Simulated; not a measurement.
# Ni2C2O6, a composed functional: a self-consistent calculation at fixed positions

Program: an electronic-structure code (development build), plane waves with its own PAW datasets. The cell is a known structure type with other elements put in, at an estimated volume. It was generated, and needn't be a real material.

## Input

Lengths are in Å, energies in eV and positions fractional. Keys for the starting density, mixing and convergence are left out.

```yaml
crystal:
  lattice:
    - [4.70324677, 0.0, 0.0]
    - [-2.35162389, 4.07313396, 0.0]
    - [0.0, -2.71541931, 5.06020705]
  atoms:
    - { symbol: Ni, position: [0.0, 0.0, 0.0] }
    - { symbol: Ni, position: [0.5, 0.0, 0.5] }
    - { symbol: C, position: [0.25, 0.5, 0.75] }
    - { symbol: C, position: [0.75, 0.5, 0.25] }
    - { symbol: O, position: [0.5181, 0.5, 0.75] }
    - { symbol: O, position: [0.25, 0.7681, 0.75] }
    - { symbol: O, position: [0.9819, 0.2319, 0.75] }
    - { symbol: O, position: [0.4819, 0.5, 0.25] }
    - { symbol: O, position: [0.75, 0.2319, 0.25] }
    - { symbol: O, position: [0.0181, 0.7681, 0.25] }
kpoints:
  mp_grid: { grid: [5, 5, 4], shift: [0.0, 0.5, 0.5] }
magnetization:
  spin_polarized: false
scf:
  occupations: { method: fermi_dirac, width: 0.0355 }
  lower_state_search: "off"
hamiltonian:
  pseudopotentials: { kind: paw }
  xc: { exchange: r2scan, correlation: pbesol }
basis:
  ecutwfc: 500
```

## Result

- Free energy: -15618.7390 eV per cell, -1561.8739 eV per atom (its zero depends on the PAW datasets)
- Energy extrapolated to zero smearing: -15618.7155 eV per cell
- Valence electrons: 80
- k-points at the start of the run: 30
- Spin: not polarised

Electrons near each atom are the smooth valence density's integral over a sphere (radii in Å: Ni 1.38, C 1.06, O 0.95). The spheres may overlap, only waves up to 11 Å⁻¹ are summed, and the values aren't ionic charges.

| Atom | Electrons |
|---|---|
| Ni 1 | 17.27 |
| Ni 2 | 17.27 |
| C 3 | 6.24 |
| C 4 | 6.24 |
| O 5 | 6.02 |
| O 6 | 6.02 |
| O 7 | 6.02 |
| O 8 | 6.02 |
| O 9 | 6.02 |
| O 10 | 6.02 |

Long-wave Fourier components of the smooth valence density, as its integral over the cell times exp(-iG·r), in electrons:

| h k l | d, Å | Re | Im |
|---|---|---|---|
| 0 1 0 | 3.589 | 16.7 | 0.00 |
| 1 0 -1 | 3.589 | 16.7 | 0.00 |
| 1 -1 1 | 3.589 | 16.7 | 0.00 |
| 1 -1 -1 | 2.777 | 36.1 | 0.00 |
| 0 1 -2 | 2.777 | 36.1 | 0.00 |
| 1 0 1 | 2.777 | 36.1 | 0.00 |
| 0 0 2 | 2.530 | -2.16 | 0.00 |
| 1 -2 1 | 2.352 | 17.6 | 0.00 |
| 1 1 -1 | 2.352 | 17.6 | 0.00 |
| 2 -1 0 | 2.352 | 17.6 | 0.00 |
| 1 -2 0 | 2.133 | -14.6 | 0.00 |
| 1 1 0 | 2.133 | 14.6 | 0.00 |
| 1 1 -2 | 2.133 | -14.6 | 0.00 |
| 1 -2 2 | 2.133 | 14.6 | 0.00 |

This state isn't known to be the ground state.
